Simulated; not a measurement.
# P2Cu2K3, PBE: a self-consistent calculation at fixed positions

Program: an electronic-structure code (development build), plane waves with its own PAW datasets. The cell is a crystal's, with a point defect. It was generated, and needn't be a real material.

## Input

Lengths are in Å, energies in eV and positions fractional. Keys for the starting density, mixing and convergence are left out.

```yaml
crystal:
  lattice:
    - [2.944958, 5.107072, 0.002408]
    - [-2.992831, 5.134712, -0.031452]
    - [0.055284, -3.433403, 6.867132]
  atoms:
    - { symbol: P, position: [0.773983, 0.735626, 0.234415] }
    - { symbol: P, position: [0.269193, 0.23493, 0.771888] }
    - { symbol: Cu, position: [0.515608, 0.492781, 0.023312] }
    - { symbol: Cu, position: [0.504193, 0.995894, 0.001379] }
    - { symbol: K, position: [0.489346, 0.491838, 0.49779] }
    - { symbol: K, position: [0.085429, 0.049796, 0.301371] }
    - { symbol: K, position: [0.863941, 0.93172, 0.708204] }
kpoints:
  mp_grid: { grid: [4, 4, 3], shift: [0.0, 0.5, 0.5] }
magnetization:
  spin_polarized: false
scf:
  occupations: { method: fermi_dirac }
  lower_state_search: "off"
hamiltonian:
  pseudopotentials: { kind: paw }
  xc: pbe
basis:
  ecutwfc: 420
```

## Result

- Free energy: -19376.0493 eV per cell, -2768.0070 eV per atom (its zero depends on the PAW datasets)
- Energy extrapolated to zero smearing: -19375.9891 eV per cell
- Valence electrons: 75
- k-points at the start of the run: 24
- Spin: not polarised

Electrons near each atom are the smooth valence density's integral over a sphere (radii in Å: P 1.39, Cu 1.40, K 1.40). The spheres may overlap, only waves up to 11 Å⁻¹ are summed, and the values aren't ionic charges.

| Atom | Electrons |
|---|---|
| P 1 | 4.33 |
| P 2 | 4.36 |
| Cu 3 | 18.35 |
| Cu 4 | 18.43 |
| K 5 | 7.80 |
| K 6 | 7.86 |
| K 7 | 7.84 |

Long-wave Fourier components of the smooth valence density, as its integral over the cell times exp(-iG·r), in electrons:

| h k l | d, Å | Re | Im |
|---|---|---|---|
| 0 0 1 | 6.857 | 24.6 | -2.78 |
| 0 1 0 | 4.988 | 6.07 | 0.06 |
| 1 1 -1 | 4.976 | 1.48 | 3.14 |
| 1 0 0 | 4.973 | -30.3 | 3.32 |
| 0 1 -1 | 4.634 | 1.18 | -3.07 |
| 1 1 0 | 4.574 | 6.02 | 1.60 |
| 1 0 -1 | 4.568 | -28.4 | 1.62 |
| 1 0 1 | 3.640 | -29.7 | 2.79 |
| 1 1 -2 | 3.639 | 0.27 | 1.15 |
| 0 1 1 | 3.619 | 3.64 | 2.39 |
| 0 0 2 | 3.429 | 21.7 | -3.79 |
| 0 1 -2 | 3.236 | -15.9 | -5.84 |
| 1 1 1 | 3.199 | -16.1 | -5.45 |
| 1 0 -2 | 3.195 | -46.1 | -5.18 |

This state isn't known to be the ground state.
